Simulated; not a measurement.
# Mg2As2Eu, PBE: a self-consistent calculation at fixed positions

Program: an electronic-structure code (development build), plane waves with its own PAW datasets. The cell is a known structure type with other elements put in, then strained and with its atoms displaced. It was generated, and needn't be a real material.

## Input

Lengths are in Å, energies in eV and positions fractional. Keys for the starting density, mixing and convergence are left out.

```yaml
crystal:
  lattice:
    - [4.496405, -0.004085, 0.004619]
    - [-2.25174, 3.898981, 0.000524]
    - [0.0076, 0.005384, 7.403416]
  atoms:
    - { symbol: Mg, position: [0.290141, 0.627755, 0.615292] }
    - { symbol: Mg, position: [0.746523, 0.320407, 0.3747] }
    - { symbol: As, position: [0.649655, 0.330769, 0.740445] }
    - { symbol: As, position: [0.327319, 0.728429, 0.265475] }
    - { symbol: Eu, position: [0.026127, 0.01977, 0.988871] }
kpoints:
  mp_grid: { grid: [5, 5, 3], shift: [0.5, 0.0, 0.5] }
magnetization:
  spin_polarized: false
scf:
  occupations: { method: fermi_dirac }
  lower_state_search: "off"
hamiltonian:
  pseudopotentials: { kind: paw }
  xc: pbe
basis:
  ecutwfc: 420
```

## Result

- Free energy: -22323.5474 eV per cell, -4464.7095 eV per atom (its zero depends on the PAW datasets)
- Energy extrapolated to zero smearing: -22323.0762 eV per cell
- Valence electrons: 67
- k-points at the start of the run: 38
- Spin: not polarised

Electrons near each atom are the smooth valence density's integral over a sphere (radii in Å: Mg 1.40, As 1.40, Eu 1.40). The spheres may overlap, only waves up to 11 Å⁻¹ are summed, and the values aren't ionic charges.

| Atom | Electrons |
|---|---|
| Mg 1 | 8.97 |
| Mg 2 | 9.05 |
| As 3 | 14.12 |
| As 4 | 14.19 |
| Eu 5 | 14.69 |

Long-wave Fourier components of the smooth valence density, as the integral over the cell of the density times exp(-iG·r), in electrons:

| h k l | d, Å | Re | Im |
|---|---|---|---|
| 0 0 1 | 7.403 | -0.55 | 0.66 |
| 1 -1 0 | 3.898 | -13.9 | -1.15 |
| 0 1 0 | 3.897 | -4.48 | -1.48 |
| 1 0 0 | 3.892 | -2.97 | -2.61 |
| 0 0 2 | 3.702 | -10.5 | 2.51 |
| 1 -1 1 | 3.450 | 29.4 | 4.36 |
| 0 1 1 | 3.450 | 29.6 | -5.40 |
| 1 0 1 | 3.448 | 4.60 | -2.94 |
| 1 -1 -1 | 3.447 | 9.79 | -10.1 |
| 0 1 -1 | 3.446 | 5.04 | 3.21 |
| 1 0 -1 | 3.441 | 21.4 | 0.56 |
| 0 1 2 | 2.686 | 22.0 | 1.87 |
| 1 -1 2 | 2.686 | 26.1 | 1.09 |
| 1 0 2 | 2.686 | 7.56 | 0.93 |

This state isn't known to be the ground state. Spin polarisation was switched off, and a magnetic state may lie much lower.
